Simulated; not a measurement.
# Sn2Zr6, PBE: a self-consistent calculation at fixed positions

Program: an electronic-structure code (development build), plane waves with its own PAW datasets. The cell is strained, with displaced atoms. It was generated, and needn't be a real material.

## Input

Lengths are in Å, energies in eV and positions fractional. Keys for the starting density, mixing and convergence are left out.

```yaml
crystal:
  lattice:
    - [5.617931, 0.001468, 0.002753]
    - [0.001468, 5.614428, -0.000605]
    - [0.002753, -0.000605, 5.620389]
  atoms:
    - { symbol: Sn, position: [0.976629, 0.963722, 0.026305] }
    - { symbol: Sn, position: [0.51043, 0.477342, 0.529286] }
    - { symbol: Zr, position: [0.269315, 0.022774, 0.503394] }
    - { symbol: Zr, position: [0.48801, 0.765273, 0.004613] }
    - { symbol: Zr, position: [0.74396, 0.02107, 0.433295] }
    - { symbol: Zr, position: [0.51211, 0.261801, 0.992744] }
    - { symbol: Zr, position: [0.008491, 0.487431, 0.739324] }
    - { symbol: Zr, position: [0.983326, 0.529375, 0.236925] }
kpoints:
  mp_grid: { grid: [3, 3, 3], shift: [0.5, 0.5, 0.5] }
magnetization:
  spin_polarized: false
scf:
  occupations: { method: fermi_dirac }
  lower_state_search: "off"
hamiltonian:
  pseudopotentials: { kind: paw }
  xc: pbe
basis:
  ecutwfc: 420
```

## Result

- Free energy: -37152.8101 eV per cell, -4644.1013 eV per atom (its zero depends on the PAW datasets)
- Energy extrapolated to zero smearing: -37152.6304 eV per cell
- Valence electrons: 100
- k-points at the start of the run: 14
- Spin: not polarised

Electrons near each atom are the smooth valence density's integral over a sphere (radii in Å: Sn 1.40, Zr 1.40). The spheres may overlap, only waves up to 11 Å⁻¹ are summed, and the values aren't ionic charges.

| Atom | Electrons |
|---|---|
| Sn 1 | 12.55 |
| Sn 2 | 12.49 |
| Zr 3 | 10.13 |
| Zr 4 | 10.15 |
| Zr 5 | 10.27 |
| Zr 6 | 10.17 |
| Zr 7 | 10.11 |
| Zr 8 | 10.19 |

Long-wave Fourier components of the smooth valence density, as its integral over the cell times exp(-iG·r), in electrons:

| h k l | d, Å | Re | Im |
|---|---|---|---|
| 0 0 1 | 5.620 | 1.01 | -3.36 |
| 1 0 0 | 5.618 | -1.64 | 3.10 |
| 0 1 0 | 5.614 | 0.05 | -0.67 |
| 1 0 1 | 3.975 | 10.1 | -1.97 |
| 0 1 -1 | 3.973 | 1.73 | 12.5 |
| 1 1 0 | 3.972 | 3.39 | 5.10 |
| 0 1 1 | 3.972 | 7.51 | -0.74 |
| 1 0 -1 | 3.971 | 0.65 | 5.02 |
| 1 -1 0 | 3.970 | 2.04 | -4.34 |
| 1 1 1 | 3.245 | 4.70 | 2.85 |
| 1 -1 1 | 3.244 | 0.58 | 1.83 |
| 1 1 -1 | 3.243 | -2.06 | 2.83 |
| 1 -1 -1 | 3.241 | -0.91 | 0.97 |
| 0 0 2 | 2.810 | 23.8 | -2.83 |

This state isn't known to be the ground state.
